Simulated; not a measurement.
# O4N4, r2SCAN: a self-consistent calculation at fixed positions

Program: an electronic-structure code (development build), plane waves with its own PAW datasets. The cell is a known structure type with other elements put in, at an estimated volume. It was generated, and needn't be a real material.

## Input

Lengths are in Å, energies in eV and positions fractional. Keys for the starting density, mixing and convergence are left out.

```yaml
crystal:
  lattice:
    - [4.902584, 0.0, 0.0]
    - [0.0, 2.905005, 0.0]
    - [-1.394007, 0.0, 4.377766]
  atoms:
    - { symbol: O, position: [0.2949, 0.347, 0.2187] }
    - { symbol: O, position: [0.7051, 0.847, 0.2813] }
    - { symbol: O, position: [0.7051, 0.653, 0.7813] }
    - { symbol: O, position: [0.2949, 0.153, 0.7187] }
    - { symbol: "N", position: [0.0, 0.0, 0.0] }
    - { symbol: "N", position: [0.0, 0.5, 0.5] }
    - { symbol: "N", position: [0.5, 0.0, 0.5] }
    - { symbol: "N", position: [0.5, 0.5, 0.0] }
kpoints:
  mp_grid: { grid: [4, 6, 4], shift: [0.5, 0.5, 0.5] }
magnetization:
  spin_polarized: false
scf:
  occupations: { method: gaussian, width: 0.1944 }
  lower_state_search: "off"
hamiltonian:
  pseudopotentials: { kind: paw }
  xc: r2scan
basis:
  ecutwfc: 500
```

## Result

- Free energy: -3779.4498 eV per cell, -472.4312 eV per atom (its zero depends on the PAW datasets)
- Energy extrapolated to zero smearing: -3779.3995 eV per cell
- Valence electrons: 44
- k-points at the start of the run: 24
- Spin: not polarised

Electrons near each atom are the smooth valence density's integral over a sphere (radii in Å: O 0.95, N 1.02). The spheres may overlap, only waves up to 11 Å⁻¹ are summed, and the values aren't ionic charges.

| Atom | Electrons |
|---|---|
| O 1 | 5.47 |
| O 2 | 5.47 |
| O 3 | 5.47 |
| O 4 | 5.47 |
| N 5 | 4.21 |
| N 6 | 4.21 |
| N 7 | 4.59 |
| N 8 | 4.59 |

Long-wave Fourier components of the smooth valence density, as its integral over the cell times exp(-iG·r), in electrons:

| h k l | d, Å | Re | Im |
|---|---|---|---|
| 1 0 0 | 4.671 | -5.64 | 0.00 |
| 1 1 0 | 2.467 | -11.2 | 0.00 |
| 1 -1 0 | 2.467 | 11.2 | 0.00 |
| 0 1 1 | 2.421 | -1.54 | 0.00 |
| 0 1 -1 | 2.421 | -1.54 | 0.00 |
| 2 0 0 | 2.336 | -2.23 | 0.00 |
| 1 1 -1 | 2.314 | 2.26 | 0.00 |
| 1 -1 -1 | 2.314 | 2.26 | 0.00 |
| 1 0 -2 | 2.263 | 8.24 | 0.00 |
| 0 0 2 | 2.189 | -3.25 | 0.00 |
| 1 1 1 | 2.015 | 14.3 | 0.00 |
| 1 -1 1 | 2.015 | 14.3 | 0.00 |
| 2 0 -2 | 1.913 | 13.6 | 0.00 |
| 2 1 -1 | 1.842 | 3.96 | 0.00 |

This state isn't known to be the ground state.
